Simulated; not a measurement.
# RuO2, r2SCAN: a self-consistent calculation at fixed positions

Program: an electronic-structure code (development build), plane waves with its own PAW datasets. The system is an isolated atom, molecule or cluster in a periodic box.

## Input

Lengths are in Å, energies in eV and positions fractional. Keys for the starting density, mixing and convergence are left out.

```yaml
crystal:
  lattice:
    - [10.380013, 0.0, 0.0]
    - [0.0, 11.357445, 0.0]
    - [0.0, 0.0, 11.743897]
  atoms:
    - { symbol: Ru, position: [0.472504873, 0.421551194, 0.550175098], spin: 2 }
    - { symbol: O, position: [0.538753548, 0.462551564, 0.407679356] }
    - { symbol: O, position: [0.461246452, 0.578448806, 0.592320644] }
kpoints:
  mp_grid: { grid: [1, 1, 1], shift: [0.0, 0.0, 0.0] }
magnetization:
  spin_polarized: true
scf:
  occupations: { method: fermi_dirac }
hamiltonian:
  pseudopotentials: { kind: paw }
  xc: r2scan
basis:
  ecutwfc: 500
```

## Result

- Free energy: -7019.7239 eV per cell, -2339.9080 eV per atom (its zero depends on the PAW datasets)
- Energy extrapolated to zero smearing: -7019.7234 eV per cell
- Valence electrons: 28
- k-points at the start of the run: 1
- Spin: collinear
- Total spin moment of the cell: about 4.0 μB

Electrons near each atom are the smooth valence density's integral over a sphere (radii in Å: Ru 1.40, O 0.95). The spheres may overlap, only waves up to 11 Å⁻¹ are summed, and the values aren't ionic charges. The spin moments are the program's own, from other spheres that don't overlap.

| Atom | Electrons | Spin moment, μB |
|---|---|---|
| Ru 1 | 15.09 | 1.47 |
| O 2 | 5.44 | 0.57 |
| O 3 | 5.45 | 0.56 |

Long-wave Fourier components of the smooth valence density, as its integral over the cell times exp(-iG·r), in electrons:

| h k l | d, Å | Re | Im |
|---|---|---|---|
| 0 0 1 | 11.744 | -24.4 | 4.55 |
| 0 1 0 | 11.357 | -24.5 | -5.45 |
| 1 0 0 | 10.380 | -26.3 | -2.50 |
| 0 1 1 | 8.164 | 21.0 | 1.58 |
| 0 1 -1 | 8.164 | 21.6 | 8.75 |
| 1 0 1 | 7.777 | 25.3 | -2.00 |
| 1 0 -1 | 7.777 | 20.6 | 6.59 |
| 1 1 0 | 7.662 | 22.9 | 7.15 |
| 1 -1 0 | 7.662 | 23.1 | -3.15 |
| 1 1 1 | 6.417 | -21.7 | -3.51 |
| 1 1 -1 | 6.417 | -18.0 | -9.97 |
| 1 -1 1 | 6.417 | -22.6 | 6.57 |
| 1 -1 -1 | 6.417 | -17.9 | -0.50 |
| 0 0 2 | 5.872 | 15.4 | -7.82 |

This state isn't known to be the ground state.
